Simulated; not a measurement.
# YB2Ru3, a composed functional: a self-consistent calculation at fixed positions

Program: an electronic-structure code (development build), plane waves with its own PAW datasets. The cell is a known structure type with other elements put in, at an estimated volume. It was generated, and needn't be a real material.

## Input

Lengths are in Å, energies in eV and positions fractional. Keys for the starting density, mixing and convergence are left out.

```yaml
crystal:
  lattice:
    - [2.766265, 4.791307, 0.0]
    - [-2.766265, 4.791307, 0.0]
    - [0.0, 0.0, 3.053722]
  atoms:
    - { symbol: "Y", position: [0.0, 0.0, 0.0] }
    - { symbol: B, position: [0.3333, 0.3334, 0.0] }
    - { symbol: B, position: [0.6666, 0.6667, 0.0] }
    - { symbol: Ru, position: [0.5, 0.5, 0.5] }
    - { symbol: Ru, position: [0.5, 0.0, 0.5] }
    - { symbol: Ru, position: [0.0, 0.5, 0.5] }
kpoints:
  mp_grid: { grid: [4, 4, 6], shift: [0.0, 0.0, 0.5] }
magnetization:
  spin_polarized: false
scf:
  occupations: { method: fermi_dirac, width: 0.057 }
  lower_state_search: "off"
hamiltonian:
  pseudopotentials: { kind: paw }
  xc: { exchange: { slater: 0.59, rpw86: 0.41 }, correlation: lyp }
basis:
  ecutwfc: 420
```

## Result

- Free energy: -21461.5661 eV per cell, -3576.9277 eV per atom (its zero depends on the PAW datasets)
- Energy extrapolated to zero smearing: -21461.5416 eV per cell
- Valence electrons: 65
- k-points at the start of the run: 21
- Spin: not polarised

Electrons near each atom are the smooth valence density's integral over a sphere (radii in Å: Y 1.40, B 1.15, Ru 1.40). The spheres may overlap, only waves up to 11 Å⁻¹ are summed, and the values aren't ionic charges.

| Atom | Electrons |
|---|---|
| Y 1 | 8.96 |
| B 2 | 3.11 |
| B 3 | 3.11 |
| Ru 4 | 15.45 |
| Ru 5 | 15.44 |
| Ru 6 | 15.44 |

Long-wave Fourier components of the smooth valence density, as its integral over the cell times exp(-iG·r), in electrons:

| h k l | d, Å | Re | Im |
|---|---|---|---|
| 0 1 0 | 4.791 | -7.29 | 0.00 |
| 1 0 0 | 4.791 | -7.29 | 0.00 |
| 1 1 0 | 4.791 | -7.28 | 0.00 |
| 0 0 1 | 3.054 | -21.2 | 0.00 |
| 1 -1 0 | 2.766 | -1.93 | 0.00 |
| 1 2 0 | 2.766 | -1.93 | 0.00 |
| 2 1 0 | 2.766 | -1.93 | 0.00 |
| 0 1 1 | 2.575 | 11.5 | 0.00 |
| 0 1 -1 | 2.575 | 11.5 | 0.00 |
| 1 0 1 | 2.575 | 11.5 | 0.00 |
| 1 0 -1 | 2.575 | 11.5 | 0.00 |
| 1 1 1 | 2.575 | 11.5 | 0.00 |
| 1 1 -1 | 2.575 | 11.5 | 0.00 |
| 0 2 0 | 2.396 | 25.4 | 0.00 |

This state isn't known to be the ground state.
